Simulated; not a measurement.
# Mn2F6Cs2, r2SCAN: a self-consistent calculation at fixed positions

Program: an electronic-structure code (development build), plane waves with its own PAW datasets. The cell is a known structure type with other elements put in, at an estimated volume. It was generated, and needn't be a real material.

## Input

Lengths are in Å, energies in eV and positions fractional. Keys for the starting density, mixing and convergence are left out.

```yaml
crystal:
  lattice:
    - [4.26003253, 0.0, 0.0]
    - [0.0, 4.26003253, 0.0]
    - [0.0, 0.0, 8.52006506]
  atoms:
    - { symbol: Mn, position: [0.0, 0.0, 0.0], spin: 5.0 }
    - { symbol: Mn, position: [0.0, 0.0, 0.5], spin: -5.0 }
    - { symbol: F, position: [0.5, 0.0, 0.0] }
    - { symbol: F, position: [0.5, 0.0, 0.5] }
    - { symbol: F, position: [0.0, 0.5, 0.0] }
    - { symbol: F, position: [0.0, 0.5, 0.5] }
    - { symbol: F, position: [0.0, 0.0, 0.25] }
    - { symbol: F, position: [0.0, 0.0, 0.75] }
    - { symbol: Cs, position: [0.5, 0.5, 0.25] }
    - { symbol: Cs, position: [0.5, 0.5, 0.75] }
kpoints:
  mp_grid: { grid: [4, 4, 2], shift: [0.5, 0.5, 0.0] }
magnetization:
  spin_polarized: true
scf:
  occupations: { method: fermi_dirac, width: 0.0526 }
hamiltonian:
  pseudopotentials: { kind: paw }
  xc: r2scan
basis:
  ecutwfc: 500
```

## Result

- Free energy: -24050.6582 eV per cell, -2405.0658 eV per atom (its zero depends on the PAW datasets)
- Energy extrapolated to zero smearing: -24050.6582 eV per cell
- Valence electrons: 90
- k-points at the start of the run: 6
- Spin: collinear
- Total spin moment of the cell: about 0.0 μB

Electrons near each atom are the smooth valence density's integral over a sphere (radii in Å: Mn 1.40, F 0.96, Cs 1.40). The spheres may overlap, only waves up to 11 Å⁻¹ are summed, and the values aren't ionic charges. The spin moments are the program's own, from other spheres that don't overlap.

| Atom | Electrons | Spin moment, μB |
|---|---|---|
| Mn 1 | 14.06 | 4.25 |
| Mn 2 | 14.06 | -4.25 |
| F 3 | 6.75 | 0.06 |
| F 4 | 6.75 | -0.06 |
| F 5 | 6.75 | 0.06 |
| F 6 | 6.75 | -0.06 |
| F 7 | 6.75 | 0.00 |
| F 8 | 6.75 | 0.00 |
| Cs 9 | 6.73 | 0.00 |
| Cs 10 | 6.73 | 0.00 |

Long-wave Fourier components of the smooth valence density, as its integral over the cell times exp(-iG·r), in electrons:

| h k l | d, Å | Re | Im |
|---|---|---|---|
| 0 0 2 | 4.260 | 26.6 | 0.00 |
| 0 1 0 | 4.260 | 26.6 | 0.00 |
| 1 0 0 | 4.260 | 26.6 | 0.00 |
| 0 1 2 | 3.012 | 15.6 | 0.00 |
| 0 1 -2 | 3.012 | 15.6 | 0.00 |
| 1 0 2 | 3.012 | 15.6 | 0.00 |
| 1 0 -2 | 3.012 | 15.6 | 0.00 |
| 1 1 0 | 3.012 | 15.6 | 0.00 |
| 1 -1 0 | 3.012 | 15.6 | 0.00 |
| 1 1 2 | 2.459 | -14.5 | 0.00 |
| 1 1 -2 | 2.459 | -14.5 | 0.00 |
| 1 -1 2 | 2.459 | -14.5 | 0.00 |
| 1 -1 -2 | 2.459 | -14.5 | 0.00 |
| 0 0 4 | 2.130 | 43.8 | 0.00 |

This state isn't known to be the ground state.
